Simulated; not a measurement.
# B2NH5, PBEsol: a self-consistent calculation at fixed positions

Program: an electronic-structure code (development build), plane waves with its own PAW datasets. The system is an isolated atom, molecule or cluster in a periodic box.

## Input

Lengths are in Å, energies in eV and positions fractional. Keys for the starting density, mixing and convergence are left out.

```yaml
crystal:
  lattice:
    - [10.988309, 0.0, 0.0]
    - [0.0, 10.945579, 0.0]
    - [0.0, 0.0, 8.735392]
  atoms:
    - { symbol: B, position: [0.584837586, 0.55598118, 0.464232241] }
    - { symbol: B, position: [0.449032952, 0.512713009, 0.496742417] }
    - { symbol: "N", position: [0.404985932, 0.3887312, 0.41557241] }
    - { symbol: H, position: [0.615469653, 0.668342079, 0.456234584] }
    - { symbol: H, position: [0.669631794, 0.489773035, 0.453227868] }
    - { symbol: H, position: [0.378431107, 0.56378494, 0.58442759] }
    - { symbol: H, position: [0.466494979, 0.331657921, 0.44020476] }
    - { symbol: H, position: [0.330368206, 0.366313422, 0.500526344] }
kpoints:
  mp_grid: { grid: [1, 1, 1], shift: [0.0, 0.0, 0.0] }
magnetization:
  spin_polarized: false
scf:
  occupations: { method: fermi_dirac }
  lower_state_search: "off"
hamiltonian:
  pseudopotentials: { kind: paw }
  xc: pbesol
basis:
  ecutwfc: 420
```

## Result

- Free energy: -760.1433 eV per cell, -95.0179 eV per atom (its zero depends on the PAW datasets)
- Energy extrapolated to zero smearing: -760.1433 eV per cell
- Valence electrons: 16
- k-points at the start of the run: 1
- Spin: not polarised

Electrons near each atom are the smooth valence density's integral over a sphere (radii in Å: B 1.15, N 1.02, H 0.66). The spheres may overlap, only waves up to 11 Å⁻¹ are summed, and the values aren't ionic charges.

| Atom | Electrons |
|---|---|
| B 1 | 3.17 |
| B 2 | 3.31 |
| N 3 | 5.25 |
| H 4 | 0.72 |
| H 5 | 0.79 |
| H 6 | 0.76 |
| H 7 | 1.10 |
| H 8 | 0.77 |

Long-wave Fourier components of the smooth valence density, as its integral over the cell times exp(-iG·r), in electrons:

| h k l | d, Å | Re | Im |
|---|---|---|---|
| 1 0 0 | 10.988 | -12.4 | -2.42 |
| 0 1 0 | 10.946 | -12.6 | -2.26 |
| 0 0 1 | 8.735 | -13.9 | -3.59 |
| 1 1 0 | 7.755 | 6.65 | 3.49 |
| 1 -1 0 | 7.755 | 12.9 | -0.04 |
| 1 0 1 | 6.838 | 10.3 | 4.69 |
| 1 0 -1 | 6.838 | 11.2 | -0.96 |
| 0 1 1 | 6.828 | 9.33 | 4.33 |
| 0 1 -1 | 6.828 | 12.7 | -0.82 |
| 1 1 1 | 5.799 | -4.28 | -3.36 |
| 1 1 -1 | 5.799 | -7.41 | -1.99 |
| 1 -1 1 | 5.799 | -12.4 | -3.30 |
| 1 -1 -1 | 5.799 | -10.1 | 3.38 |
| 2 0 0 | 5.494 | 4.57 | 3.93 |

This state isn't known to be the ground state.
